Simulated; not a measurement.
# Te4Au2Cl2, PBE: a self-consistent calculation at fixed positions

Program: an electronic-structure code (development build), plane waves with its own PAW datasets. The cell is strained, with displaced atoms. It was generated, and needn't be a real material.

## Input

Lengths are in Å, energies in eV and positions fractional. Keys for the starting density, mixing and convergence are left out.

```yaml
crystal:
  lattice:
    - [3.888202, 0.005977, 0.043671]
    - [1.935279, -5.747956, 0.055935]
    - [-0.095304, 0.050419, -8.534515]
  atoms:
    - { symbol: Te, position: [0.619458, 0.775623, 0.950662] }
    - { symbol: Te, position: [0.39881, 0.214004, 0.454917] }
    - { symbol: Te, position: [0.374432, 0.233571, 0.051554] }
    - { symbol: Te, position: [0.595873, 0.791066, 0.548753] }
    - { symbol: Au, position: [0.096039, 0.815877, 0.743404] }
    - { symbol: Au, position: [0.921194, 0.184178, 0.250622] }
    - { symbol: Cl, position: [0.826724, 0.318195, 0.7563] }
    - { symbol: Cl, position: [0.156341, 0.680345, 0.255239] }
kpoints:
  mp_grid: { grid: [5, 3, 2], shift: [0.5, 0.0, 0.5] }
magnetization:
  spin_polarized: false
scf:
  occupations: { method: gaussian, width: 0.0451 }
  lower_state_search: "off"
hamiltonian:
  pseudopotentials: { kind: paw }
  xc: pbe
basis:
  ecutwfc: 420
```

## Result

- Free energy: -56378.2920 eV per cell, -7047.2865 eV per atom (its zero depends on the PAW datasets)
- Energy extrapolated to zero smearing: -56378.2920 eV per cell
- Valence electrons: 116
- k-points at the start of the run: 15
- Spin: not polarised

Electrons near each atom are the smooth valence density's integral over a sphere (radii in Å: Te 1.40, Au 1.40, Cl 1.28). The spheres may overlap, only waves up to 11 Å⁻¹ are summed, and the values aren't ionic charges.

| Atom | Electrons |
|---|---|
| Te 1 | 14.11 |
| Te 2 | 14.22 |
| Te 3 | 14.13 |
| Te 4 | 14.26 |
| Au 5 | 18.08 |
| Au 6 | 18.07 |
| Cl 7 | 6.19 |
| Cl 8 | 6.19 |

Long-wave Fourier components of the smooth valence density, as its integral over the cell times exp(-iG·r), in electrons:

| h k l | d, Å | Re | Im |
|---|---|---|---|
| 0 0 1 | 8.533 | -0.95 | 0.11 |
| 0 1 0 | 5.751 | 18.2 | -0.23 |
| 0 1 -1 | 4.795 | 30.4 | -1.17 |
| 0 1 1 | 4.743 | -36.1 | -0.32 |
| 0 0 2 | 4.266 | -0.72 | -1.09 |
| 1 0 0 | 3.686 | -5.66 | -1.61 |
| 1 1 0 | 3.679 | -6.26 | -0.78 |
| 0 1 -2 | 3.446 | -0.72 | 0.44 |
| 1 1 -1 | 3.410 | -0.72 | -1.50 |
| 0 1 2 | 3.407 | -0.44 | -0.75 |
| 1 0 -1 | 3.406 | 3.01 | 1.96 |
| 1 0 1 | 3.363 | 0.06 | -0.73 |
| 1 1 1 | 3.348 | -1.02 | 0.67 |
| 0 2 0 | 2.875 | -52.9 | 1.47 |

This state isn't known to be the ground state.
